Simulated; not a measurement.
# Ni2Hf4, PBEsol: a self-consistent calculation at fixed positions

Program: an electronic-structure code (development build), plane waves with its own PAW datasets. The cell is strained, with displaced atoms. It was generated, and needn't be a real material.

## Input

Lengths are in Å, energies in eV and positions fractional. Keys for the starting density, mixing and convergence are left out.

```yaml
crystal:
  lattice:
    - [-3.217448, 3.212905, 2.608354]
    - [3.248656, -3.208725, 2.641316]
    - [3.229028, 3.220305, -2.603257]
  atoms:
    - { symbol: Ni, position: [0.176909, 0.205329, 0.968835] }
    - { symbol: Ni, position: [0.714562, 0.717655, 0.998422] }
    - { symbol: Hf, position: [0.643636, 0.134757, 0.818146] }
    - { symbol: Hf, position: [0.211542, 0.350406, 0.518086] }
    - { symbol: Hf, position: [0.324884, 0.878456, 0.160464] }
    - { symbol: Hf, position: [0.846777, 0.678857, 0.48938] }
kpoints:
  mp_grid: { grid: [5, 5, 4], shift: [0.0, 0.0, 0.0] }
magnetization:
  spin_polarized: false
scf:
  occupations: { method: tetrahedron }
  lower_state_search: "off"
hamiltonian:
  pseudopotentials: { kind: paw }
  xc: pbesol
basis:
  ecutwfc: 420
```

## Result

- Free energy: -74003.3438 eV per cell, -12333.8906 eV per atom (its zero depends on the PAW datasets)
- Valence electrons: 140
- k-points at the start of the run: 51
- Spin: not polarised

Electrons near each atom are the smooth valence density's integral over a sphere (radii in Å: Ni 1.38, Hf 1.40). The spheres may overlap, only waves up to 11 Å⁻¹ are summed, and the values aren't ionic charges.

| Atom | Electrons |
|---|---|
| Ni 1 | 18.00 |
| Ni 2 | 17.96 |
| Hf 3 | 24.04 |
| Hf 4 | 24.09 |
| Hf 5 | 24.06 |
| Hf 6 | 24.07 |

Long-wave Fourier components of the smooth valence density, as its integral over the cell times exp(-iG·r), in electrons:

| h k l | d, Å | Re | Im |
|---|---|---|---|
| 0 0 1 | 4.573 | 8.93 | 5.63 |
| 1 -1 0 | 4.556 | 14.1 | -5.02 |
| 0 1 0 | 4.102 | 8.66 | 1.04 |
| 1 0 0 | 4.070 | -1.98 | -4.07 |
| 0 1 -1 | 4.064 | 3.68 | -0.08 |
| 1 0 -1 | 4.055 | 0.68 | 4.04 |
| 1 -1 -1 | 3.239 | -0.46 | 0.34 |
| 1 -1 1 | 3.217 | -18.7 | 3.48 |
| 1 1 -1 | 2.625 | 38.5 | -19.9 |
| 0 1 1 | 2.549 | 50.7 | -0.19 |
| 1 -2 0 | 2.541 | -56.4 | -4.43 |
| 1 0 1 | 2.535 | -35.2 | -0.72 |
| 1 -2 1 | 2.527 | 30.2 | 0.32 |
| 1 0 -2 | 2.524 | 46.0 | -3.65 |

This state isn't known to be the ground state.
